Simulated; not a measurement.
# BeCo, r2SCAN: a self-consistent calculation at fixed positions

Program: an electronic-structure code (development build), plane waves with its own PAW datasets. The cell matches entry 9008806 of the Crystallography Open Database, at 0.980 times its volume per atom.

## Input

Lengths are in Å, energies in eV and positions fractional. Keys for the starting density, mixing and convergence are left out.

```yaml
crystal:
  lattice:
    - [2.588092, 0.0, 0.0]
    - [0.0, 2.588092, 0.0]
    - [0.0, 0.0, 2.588092]
  atoms:
    - { symbol: Be, position: [0.0, 0.0, 0.0] }
    - { symbol: Co, position: [0.5, 0.5, 0.5] }
kpoints:
  mp_grid: { grid: [7, 7, 7], shift: [0.0, 0.0, 0.0] }
magnetization:
  spin_polarized: false
scf:
  occupations: { method: fermi_dirac, width: 0.0156 }
  lower_state_search: "off"
hamiltonian:
  pseudopotentials: { kind: paw }
  xc: r2scan
basis:
  ecutwfc: 500
```

## Result

- Free energy: -5225.2305 eV per cell, -2612.6153 eV per atom (its zero depends on the PAW datasets)
- Energy extrapolated to zero smearing: -5225.2293 eV per cell
- Valence electrons: 19
- k-points at the start of the run: 20
- Spin: not polarised

Electrons near each atom are the smooth valence density's integral over a sphere (radii in Å: Be 1.31, Co 1.39). The spheres may overlap, only waves up to 11 Å⁻¹ are summed, and the values aren't ionic charges.

| Atom | Electrons |
|---|---|
| Be 1 | 2.66 |
| Co 2 | 17.25 |

Long-wave Fourier components of the smooth valence density, as its integral over the cell times exp(-iG·r), in electrons:

| h k l | d, Å | Re | Im |
|---|---|---|---|
| 0 0 1 | 2.588 | -11.2 | 0.00 |
| 0 1 0 | 2.588 | -11.2 | 0.00 |
| 1 0 0 | 2.588 | -11.2 | 0.00 |
| 0 1 1 | 1.830 | 8.77 | 0.00 |
| 0 1 -1 | 1.830 | 8.77 | 0.00 |
| 1 0 1 | 1.830 | 8.77 | 0.00 |
| 1 0 -1 | 1.830 | 8.77 | 0.00 |
| 1 1 0 | 1.830 | 8.77 | 0.00 |
| 1 -1 0 | 1.830 | 8.77 | 0.00 |
| 1 1 1 | 1.494 | -7.14 | 0.00 |
| 1 1 -1 | 1.494 | -7.14 | 0.00 |
| 1 -1 1 | 1.494 | -7.14 | 0.00 |
| 1 -1 -1 | 1.494 | -7.14 | 0.00 |
| 0 0 2 | 1.294 | 5.67 | 0.00 |

This state isn't known to be the ground state.
